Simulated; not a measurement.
# ScSi2, a composed functional: a self-consistent calculation at fixed positions

Program: an electronic-structure code (development build), plane waves with its own PAW datasets. The cell is strained, with displaced atoms. It was generated, and needn't be a real material.

## Input

Lengths are in Å, energies in eV and positions fractional. Keys for the starting density, mixing and convergence are left out.

```yaml
crystal:
  lattice:
    - [1.871828, 3.115286, -0.050934]
    - [-1.843309, 3.098821, -0.000724]
    - [-0.053091, -0.031536, 3.91163]
  atoms:
    - { symbol: Sc, position: [0.011112, 0.979068, 0.971468] }
    - { symbol: Si, position: [0.326193, 0.355356, 0.51714] }
    - { symbol: Si, position: [0.64871, 0.69912, 0.517086] }
kpoints:
  mp_grid: { grid: [6, 6, 5], shift: [0.0, 0.0, 0.5] }
magnetization:
  spin_polarized: false
scf:
  occupations: { method: gaussian, width: 0.0795 }
  lower_state_search: "off"
hamiltonian:
  pseudopotentials: { kind: paw }
  xc: { exchange: pbe, correlation: lda }
basis:
  ecutwfc: 420
```

## Result

- Free energy: -3457.2748 eV per cell, -1152.4249 eV per atom (its zero depends on the PAW datasets)
- Energy extrapolated to zero smearing: -3457.2728 eV per cell
- Valence electrons: 19
- k-points at the start of the run: 92
- Spin: not polarised

Electrons near each atom are the smooth valence density's integral over a sphere (radii in Å: Sc 1.40, Si 1.40). The spheres may overlap, only waves up to 11 Å⁻¹ are summed, and the values aren't ionic charges.

| Atom | Electrons |
|---|---|
| Sc 1 | 9.78 |
| Si 2 | 4.33 |
| Si 3 | 4.34 |

Long-wave Fourier components of the smooth valence density, as its integral over the cell times exp(-iG·r), in electrons:

| h k l | d, Å | Re | Im |
|---|---|---|---|
| 0 0 1 | 3.910 | 3.68 | 1.84 |
| 1 0 0 | 3.200 | 5.25 | -0.61 |
| 0 1 0 | 3.176 | 5.38 | 1.13 |
| 1 1 0 | 3.107 | 5.28 | 0.54 |
| 1 0 -1 | 2.516 | 5.94 | -1.23 |
| 0 1 1 | 2.483 | 5.60 | 1.49 |
| 1 1 -1 | 2.452 | 5.77 | -0.62 |
| 0 1 -1 | 2.447 | 5.76 | -0.30 |
| 1 0 1 | 2.439 | 5.78 | 0.56 |
| 1 1 1 | 2.413 | 5.47 | 1.14 |
| 0 0 2 | 1.955 | 3.77 | 1.33 |
| 1 -1 0 | 1.857 | 3.44 | -0.77 |
| 2 1 0 | 1.816 | 3.31 | -0.02 |
| 1 2 0 | 1.802 | 3.17 | 0.73 |

This state isn't known to be the ground state.
